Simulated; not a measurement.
# SeTm, HSE06: a self-consistent calculation at fixed positions

Program: an electronic-structure code (development build), plane waves with its own PAW datasets. The cell matches entry 1538171 of the Crystallography Open Database, at 1.017 times its volume per atom.

## Input

Lengths are in Å, energies in eV and positions fractional. Keys for the starting density, mixing and convergence are left out.

```yaml
crystal:
  lattice:
    - [0.0, 2.835957, 2.835957]
    - [2.835957, 0.0, 2.835957]
    - [2.835957, 2.835957, 0.0]
  atoms:
    - { symbol: Se, position: [0.0, 0.0, 0.0], spin: 0.0 }
    - { symbol: Tm, position: [0.5, 0.5, 0.5], spin: 2.0 }
kpoints:
  mp_grid: { grid: [6, 6, 6], shift: [0, 0, 0] }
magnetization:
  spin_polarized: true
scf:
  occupations: { method: fermi_dirac, width: 0.0341 }
hamiltonian:
  pseudopotentials: { kind: paw }
  xc: hse06
basis:
  ecutwfc: 420
```

## Result

- Free energy: -18385.1506 eV per cell, -9192.5753 eV per atom (its zero depends on the PAW datasets)
- Energy extrapolated to zero smearing: -18385.1498 eV per cell
- Valence electrons: 39
- k-points at the start of the run: 16
- Spin: collinear
- Total spin moment of the cell: about 1.0 μB

Electrons near each atom are the smooth valence density's integral over a sphere (radii in Å: Se 1.40, Tm 1.40). The spheres may overlap, only waves up to 11 Å⁻¹ are summed, and the values aren't ionic charges. The spin moments are the program's own, from other spheres that don't overlap.

| Atom | Electrons | Spin moment, μB |
|---|---|---|
| Se 1 | 15.24 | 0.00 |
| Tm 2 | 20.93 | 1.06 |

Long-wave Fourier components of the smooth valence density, as its integral over the cell times exp(-iG·r), in electrons:

| h k l | d, Å | Re | Im |
|---|---|---|---|
| 0 0 1 | 3.275 | -5.08 | 0.00 |
| 0 1 0 | 3.275 | -5.08 | 0.00 |
| 1 0 0 | 3.275 | -5.08 | 0.00 |
| 1 1 1 | 3.275 | -5.08 | 0.00 |
| 0 1 1 | 2.836 | 26.0 | 0.00 |
| 1 0 1 | 2.836 | 26.0 | 0.00 |
| 1 1 0 | 2.836 | 26.0 | 0.00 |
| 1 2 1 | 2.005 | 19.5 | 0.00 |
| 2 1 1 | 2.005 | 19.5 | 0.00 |
| 0 1 -1 | 2.005 | 19.5 | 0.00 |
| 1 0 -1 | 2.005 | 19.5 | 0.00 |
| 1 1 2 | 2.005 | 19.5 | 0.00 |
| 1 -1 0 | 2.005 | 19.5 | 0.00 |
| 0 1 2 | 1.710 | -3.40 | 0.00 |

This state isn't known to be the ground state. A hybrid can settle in a wrong state on a partly filled d or f shell, so these values are doubtful.
